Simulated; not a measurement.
# N8Be4Si4, PBEsol: a self-consistent calculation at fixed positions

Program: an electronic-structure code (development build), plane waves with its own PAW datasets. The cell is strained, with displaced atoms. It was generated, and needn't be a real material.

## Input

Lengths are in Å, energies in eV and positions fractional. Keys for the starting density, mixing and convergence are left out.

```yaml
crystal:
  lattice:
    - [4.872682, 0.048188, 0.095955]
    - [0.055643, 5.606662, 0.085289]
    - [0.090113, 0.069365, 4.604066]
  atoms:
    - { symbol: "N", position: [0.073332, 0.146973, 0.341983] }
    - { symbol: "N", position: [0.89716, 0.865409, 0.88181] }
    - { symbol: "N", position: [0.396964, 0.624911, 0.870533] }
    - { symbol: "N", position: [0.573538, 0.370632, 0.377944] }
    - { symbol: Be, position: [0.08054, 0.624578, 0.996908] }
    - { symbol: Be, position: [0.916224, 0.380823, 0.504241] }
    - { symbol: Be, position: [0.405505, 0.136343, 0.509768] }
    - { symbol: Be, position: [0.57356, 0.865417, 0.994265] }
    - { symbol: "N", position: [0.092561, 0.611031, 0.382633] }
    - { symbol: "N", position: [0.921503, 0.36311, 0.901771] }
    - { symbol: "N", position: [0.409071, 0.127125, 0.883832] }
    - { symbol: "N", position: [0.570209, 0.88, 0.370758] }
    - { symbol: Si, position: [0.093255, 0.137466, 0.015034] }
    - { symbol: Si, position: [0.901934, 0.900782, 0.480648] }
    - { symbol: Si, position: [0.396448, 0.638429, 0.480962] }
    - { symbol: Si, position: [0.613142, 0.370114, 0.003966] }
kpoints:
  mp_grid: { grid: [4, 3, 4], shift: [0.0, 0.0, 0.5] }
magnetization:
  spin_polarized: false
scf:
  occupations: { method: gaussian, width: 0.0826 }
  lower_state_search: "off"
hamiltonian:
  pseudopotentials: { kind: paw }
  xc: pbesol
basis:
  ecutwfc: 420
```

## Result

- Free energy: -5892.2909 eV per cell, -368.2682 eV per atom (its zero depends on the PAW datasets)
- Energy extrapolated to zero smearing: -5892.2909 eV per cell
- Valence electrons: 64
- k-points at the start of the run: 24
- Spin: not polarised

Electrons near each atom are the smooth valence density's integral over a sphere (radii in Å: N 1.02, Be 1.31, Si 1.40). The spheres may overlap, only waves up to 11 Å⁻¹ are summed, and the values aren't ionic charges.

| Atom | Electrons |
|---|---|
| N 1 | 5.52 |
| N 2 | 5.17 |
| N 3 | 5.25 |
| N 4 | 5.32 |
| Be 5 | 3.89 |
| Be 6 | 3.67 |
| Be 7 | 3.64 |
| Be 8 | 3.90 |
| N 9 | 5.37 |
| N 10 | 5.56 |
| N 11 | 5.36 |
| N 12 | 5.37 |
| Si 13 | 7.05 |
| Si 14 | 5.24 |
| Si 15 | 6.29 |
| Si 16 | 5.97 |

Long-wave Fourier components of the smooth valence density, as the integral over the cell of the density times exp(-iG·r), in electrons:

| h k l | d, Å | Re | Im |
|---|---|---|---|
| 0 1 0 | 5.604 | -0.41 | -1.32 |
| 1 0 0 | 4.869 | 0.06 | -0.84 |
| 0 0 1 | 4.600 | 1.40 | -1.81 |
| 1 1 0 | 3.711 | 0.73 | 0.12 |
| 1 -1 0 | 3.642 | 0.40 | 2.30 |
| 0 1 1 | 3.608 | -0.64 | -2.47 |
| 0 1 -1 | 3.505 | 1.95 | -2.06 |
| 1 0 1 | 3.410 | 1.14 | -0.27 |
| 1 0 -1 | 3.281 | 1.22 | 0.96 |
| 1 1 1 | 2.960 | -1.61 | -1.59 |
| 1 -1 1 | 2.869 | 1.22 | -0.77 |
| 1 -1 -1 | 2.842 | -0.13 | -0.72 |
| 1 1 -1 | 2.821 | 0.74 | -1.43 |
| 0 2 0 | 2.802 | -1.50 | 0.01 |

This state isn't known to be the ground state.
